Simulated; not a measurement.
# BCl2, PBE: a self-consistent calculation at fixed positions

Program: an electronic-structure code (development build), plane waves with its own PAW datasets. The system is an isolated atom, molecule or cluster in a periodic box.

## Input

Lengths are in Å, energies in eV and positions fractional. Keys for the starting density, mixing and convergence are left out.

```yaml
crystal:
  lattice:
    - [11.445934, 0.0, 0.0]
    - [0.0, 11.445934, 0.0]
    - [0.0, 0.0, 11.445934]
  atoms:
    - { symbol: B, position: [0.5, 0.5, 0.5] }
    - { symbol: Cl, position: [0.628461293, 0.5, 0.58911752] }
    - { symbol: Cl, position: [0.371538707, 0.5, 0.58911752] }
kpoints:
  mp_grid: { grid: [1, 1, 1], shift: [0.0, 0.0, 0.0] }
magnetization:
  spin_polarized: false
scf:
  occupations: { method: gaussian, width: 0.1233 }
  lower_state_search: "off"
hamiltonian:
  pseudopotentials: { kind: paw }
  xc: pbe
total_charge: 1
basis:
  ecutwfc: 420
```

## Result

- Free energy: -2307.4048 eV per cell, -769.1349 eV per atom (its zero depends on the PAW datasets)
- Energy extrapolated to zero smearing: -2307.4048 eV per cell
- Valence electrons: 16
- k-points at the start of the run: 1
- Spin: not polarised

Electrons near each atom are the smooth valence density's integral over a sphere (radii in Å: B 1.15, Cl 1.28). The spheres may overlap, only waves up to 11 Å⁻¹ are summed, and the values aren't ionic charges.

| Atom | Electrons |
|---|---|
| B 1 | 2.64 |
| Cl 2 | 6.13 |
| Cl 3 | 6.13 |

Long-wave Fourier components of the smooth valence density, as its integral over the cell times exp(-iG·r), in electrons:

| h k l | d, Å | Re | Im |
|---|---|---|---|
| 0 0 1 | 11.446 | -13.3 | 6.88 |
| 0 1 0 | 11.446 | -15.2 | 0.00 |
| 1 0 0 | 11.446 | -11.3 | 0.00 |
| 0 1 1 | 8.094 | 12.7 | -6.55 |
| 0 1 -1 | 8.094 | 12.7 | 6.55 |
| 1 0 1 | 8.094 | 9.50 | -4.65 |
| 1 0 -1 | 8.094 | 9.50 | 4.65 |
| 1 1 0 | 8.094 | 10.8 | 0.00 |
| 1 -1 0 | 8.094 | 10.8 | 0.00 |
| 1 1 1 | 6.608 | -9.04 | 4.43 |
| 1 1 -1 | 6.608 | -9.04 | -4.43 |
| 1 -1 1 | 6.608 | -9.04 | 4.43 |
| 1 -1 -1 | 6.608 | -9.04 | -4.43 |
| 0 0 2 | 5.723 | 7.08 | -10.2 |

This state isn't known to be the ground state.
